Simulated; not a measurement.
# H4Se8, r2SCAN: a self-consistent calculation at fixed positions

Program: an electronic-structure code (development build), plane waves with its own PAW datasets. The cell is a known structure type with other elements put in, at an estimated volume, with no exact symmetry. It was generated, and needn't be a real material.

## Input

Lengths are in Å, energies in eV and positions fractional. Keys for the starting density, mixing and convergence are left out.

```yaml
crystal:
  lattice:
    - [5.65854662, 0.00229234, -0.00063914]
    - [0.00229234, 5.65081409, 0.00314785]
    - [-0.00063914, 0.00314785, 5.65395596]
  atoms:
    - { symbol: H, position: [0.99425, 0.982323, 0.017269] }
    - { symbol: H, position: [0.504033, 0.988196, 0.519257] }
    - { symbol: H, position: [0.496163, 0.491145, 0.011317] }
    - { symbol: H, position: [0.969717, 0.48529, 0.491114] }
    - { symbol: Se, position: [0.368662, 0.406989, 0.37928] }
    - { symbol: Se, position: [0.114174, 0.593552, 0.862593] }
    - { symbol: Se, position: [0.858621, 0.119928, 0.602112] }
    - { symbol: Se, position: [0.582894, 0.898996, 0.09632] }
    - { symbol: Se, position: [0.624449, 0.627539, 0.624574] }
    - { symbol: Se, position: [0.882019, 0.411051, 0.120153] }
    - { symbol: Se, position: [0.11604, 0.889558, 0.380647] }
    - { symbol: Se, position: [0.414072, 0.147575, 0.881668] }
kpoints:
  mp_grid: { grid: [3, 3, 3], shift: [0.0, 0.5, 0.5] }
magnetization:
  spin_polarized: false
scf:
  occupations: { method: fermi_dirac }
  lower_state_search: "off"
hamiltonian:
  pseudopotentials: { kind: paw }
  xc: r2scan
basis:
  ecutwfc: 500
```

## Result

- Free energy: -43878.7831 eV per cell, -3656.5653 eV per atom (its zero depends on the PAW datasets)
- Energy extrapolated to zero smearing: -43878.6930 eV per cell
- Valence electrons: 132
- k-points at the start of the run: 14
- Spin: not polarised

Electrons near each atom are the smooth valence density's integral over a sphere (radii in Å: H 0.66, Se 1.40). The spheres may overlap, only waves up to 11 Å⁻¹ are summed, and the values aren't ionic charges.

| Atom | Electrons |
|---|---|
| H 1 | 0.45 |
| H 2 | 0.47 |
| H 3 | 0.48 |
| H 4 | 0.47 |
| Se 5 | 14.90 |
| Se 6 | 15.02 |
| Se 7 | 14.93 |
| Se 8 | 15.17 |
| Se 9 | 14.90 |
| Se 10 | 15.02 |
| Se 11 | 14.90 |
| Se 12 | 15.20 |

Long-wave Fourier components of the smooth valence density, as its integral over the cell times exp(-iG·r), in electrons:

| h k l | d, Å | Re | Im |
|---|---|---|---|
| 1 0 0 | 5.659 | -3.43 | 1.33 |
| 0 0 1 | 5.654 | -0.42 | 1.53 |
| 0 1 0 | 5.651 | -4.29 | -0.82 |
| 1 1 0 | 4.000 | -3.87 | 4.36 |
| 1 0 -1 | 4.000 | -0.56 | 2.26 |
| 1 0 1 | 3.999 | -8.74 | -2.66 |
| 0 1 1 | 3.999 | -0.60 | -3.14 |
| 1 -1 0 | 3.997 | -5.46 | 1.62 |
| 0 1 -1 | 3.995 | -1.93 | -0.64 |
| 1 1 1 | 3.266 | -42.1 | -2.83 |
| 1 -1 -1 | 3.265 | -32.5 | -2.91 |
| 1 1 -1 | 3.264 | -32.3 | 3.99 |
| 1 -1 1 | 3.262 | -35.9 | -3.79 |
| 2 0 0 | 2.829 | 13.1 | 0.33 |

This state isn't known to be the ground state.
